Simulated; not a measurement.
# Yb4Ge4Ir2, r2SCAN: a self-consistent calculation at fixed positions

Program: an electronic-structure code (development build), plane waves with its own PAW datasets. The cell is strained, with displaced atoms. It was generated, and needn't be a real material.

## Input

Lengths are in Å, energies in eV and positions fractional. Keys for the starting density, mixing and convergence are left out.

```yaml
crystal:
  lattice:
    - [-0.018912, 4.283909, 0.068205]
    - [5.372873, -2.164926, -0.037352]
    - [-0.636095, 1.998985, -9.379662]
  atoms:
    - { symbol: Yb, position: [0.166972, 0.250251, 0.903814] }
    - { symbol: Yb, position: [0.802969, 0.728542, 0.113705] }
    - { symbol: Ge, position: [0.353892, 0.279928, 0.534653] }
    - { symbol: Ge, position: [0.616102, 0.722393, 0.442266] }
    - { symbol: Ge, position: [0.496295, 0.828001, 0.881622] }
    - { symbol: Ge, position: [0.554506, 0.177872, 0.082521] }
    - { symbol: Ir, position: [0.279268, 0.896363, 0.345968] }
    - { symbol: Ir, position: [0.793617, 0.106356, 0.662594] }
    - { symbol: Yb, position: [0.045785, 0.683208, 0.663082] }
    - { symbol: Yb, position: [0.953792, 0.324934, 0.345654] }
kpoints:
  mp_grid: { grid: [5, 4, 2], shift: [0.0, 0.5, 0.0] }
magnetization:
  spin_polarized: false
scf:
  occupations: { method: fermi_dirac, width: 0.0549 }
  lower_state_search: standard
hamiltonian:
  pseudopotentials: { kind: paw }
  xc: r2scan
basis:
  ecutwfc: 500
```

## Result

- Free energy: -96339.2924 eV per cell, -9633.9292 eV per atom (its zero depends on the PAW datasets)
- Energy extrapolated to zero smearing: -96339.2142 eV per cell
- Valence electrons: 186
- k-points at the start of the run: 20
- Spin: not polarised

Electrons near each atom are the smooth valence density's integral over a sphere (radii in Å: Yb 1.40, Ge 1.40, Ir 1.40). The spheres may overlap, only waves up to 11 Å⁻¹ are summed, and the values aren't ionic charges.

| Atom | Electrons |
|---|---|
| Yb 1 | 22.10 |
| Yb 2 | 22.00 |
| Ge 3 | 13.25 |
| Ge 4 | 13.21 |
| Ge 5 | 13.08 |
| Ge 6 | 13.07 |
| Ir 7 | 16.01 |
| Ir 8 | 15.99 |
| Yb 9 | 22.04 |
| Yb 10 | 22.08 |

Long-wave Fourier components of the smooth valence density, as its integral over the cell times exp(-iG·r), in electrons:

| h k l | d, Å | Re | Im |
|---|---|---|---|
| 0 0 1 | 9.411 | -10.3 | -0.25 |
| 0 1 0 | 5.352 | 8.69 | -0.14 |
| 0 1 -1 | 4.790 | 5.95 | -6.25 |
| 0 0 2 | 4.705 | 8.94 | 4.87 |
| 0 1 1 | 4.525 | 10.5 | 1.60 |
| 1 0 0 | 3.919 | 16.2 | 3.33 |
| 1 -1 0 | 3.908 | -0.97 | 7.18 |
| 1 -1 1 | 3.900 | 7.81 | -0.04 |
| 1 0 1 | 3.835 | 5.56 | 10.8 |
| 0 1 -2 | 3.655 | -24.3 | -13.1 |
| 1 0 -1 | 3.433 | -25.9 | -0.46 |
| 0 1 2 | 3.423 | 20.0 | -8.17 |
| 1 -1 -1 | 3.374 | 26.9 | -2.42 |
| 1 -1 2 | 3.360 | -12.6 | -4.47 |

This state isn't known to be the ground state.
